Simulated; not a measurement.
# Er2Fe2Cl12, r2SCAN: a self-consistent calculation at fixed positions

Program: an electronic-structure code (development build), plane waves with its own PAW datasets. The cell is a known structure type with other elements put in, at an estimated volume. It was generated, and needn't be a real material.

## Input

Lengths are in Å, energies in eV and positions fractional. Keys for the starting density, mixing and convergence are left out.

```yaml
crystal:
  lattice:
    - [3.165325, 5.482499, 0.0]
    - [-3.165325, 5.482499, 0.0]
    - [0.0, 0.0, 11.875508]
  atoms:
    - { symbol: Er, position: [0.6667, 0.6666, 0.75] }
    - { symbol: Er, position: [0.3333, 0.3334, 0.25] }
    - { symbol: Fe, position: [0.0, 0.0, 0.75] }
    - { symbol: Fe, position: [0.0, 0.0, 0.25] }
    - { symbol: Cl, position: [0.3328, 0.9771, 0.6309] }
    - { symbol: Cl, position: [0.6901, 0.3328, 0.6309] }
    - { symbol: Cl, position: [0.9771, 0.6901, 0.6309] }
    - { symbol: Cl, position: [0.6901, 0.9771, 0.8691] }
    - { symbol: Cl, position: [0.9771, 0.3328, 0.8691] }
    - { symbol: Cl, position: [0.3328, 0.6901, 0.8691] }
    - { symbol: Cl, position: [0.6672, 0.0229, 0.3691] }
    - { symbol: Cl, position: [0.3099, 0.6672, 0.3691] }
    - { symbol: Cl, position: [0.0229, 0.3099, 0.3691] }
    - { symbol: Cl, position: [0.3099, 0.0229, 0.1309] }
    - { symbol: Cl, position: [0.0229, 0.6672, 0.1309] }
    - { symbol: Cl, position: [0.6672, 0.3099, 0.1309] }
kpoints:
  mp_grid: { grid: [4, 4, 2], shift: [0.0, 0.0, 0.5] }
magnetization:
  spin_polarized: false
scf:
  occupations: { method: fermi_dirac }
  lower_state_search: standard
hamiltonian:
  pseudopotentials: { kind: paw }
  xc: r2scan
basis:
  ecutwfc: 500
```

## Result

- Free energy: -46188.8849 eV per cell, -2886.8053 eV per atom (its zero depends on the PAW datasets)
- Energy extrapolated to zero smearing: -46188.3644 eV per cell
- Valence electrons: 160
- k-points at the start of the run: 10
- Spin: not polarised

Electrons near each atom are the smooth valence density's integral over a sphere (radii in Å: Er 1.40, Fe 1.40, Cl 1.28). The spheres may overlap, only waves up to 11 Å⁻¹ are summed, and the values aren't ionic charges.

| Atom | Electrons |
|---|---|
| Er 1 | 20.16 |
| Er 2 | 20.16 |
| Fe 3 | 15.13 |
| Fe 4 | 15.13 |
| Cl 5 | 6.22 |
| Cl 6 | 6.22 |
| Cl 7 | 6.22 |
| Cl 8 | 6.22 |
| Cl 9 | 6.22 |
| Cl 10 | 6.22 |
| Cl 11 | 6.22 |
| Cl 12 | 6.22 |
| Cl 13 | 6.22 |
| Cl 14 | 6.22 |
| Cl 15 | 6.22 |
| Cl 16 | 6.22 |

Long-wave Fourier components of the smooth valence density, as its integral over the cell times exp(-iG·r), in electrons:

| h k l | d, Å | Re | Im |
|---|---|---|---|
| 0 0 2 | 5.938 | -72.1 | 0.00 |
| 0 1 0 | 5.482 | 12.2 | 0.00 |
| 1 0 0 | 5.482 | 12.2 | 0.00 |
| 1 1 0 | 5.482 | 12.2 | 0.00 |
| 0 1 1 | 4.978 | -34.7 | 0.00 |
| 0 1 -1 | 4.978 | 34.7 | 0.00 |
| 1 0 1 | 4.978 | -34.7 | 0.00 |
| 1 0 -1 | 4.978 | 34.8 | 0.00 |
| 1 1 1 | 4.978 | 34.7 | 0.00 |
| 1 1 -1 | 4.978 | -34.8 | 0.00 |
| 0 1 2 | 4.028 | -8.94 | 0.00 |
| 0 1 -2 | 4.028 | -8.94 | 0.00 |
| 1 0 2 | 4.028 | -8.95 | 0.00 |
| 1 0 -2 | 4.028 | -8.94 | 0.00 |

This state isn't known to be the ground state.
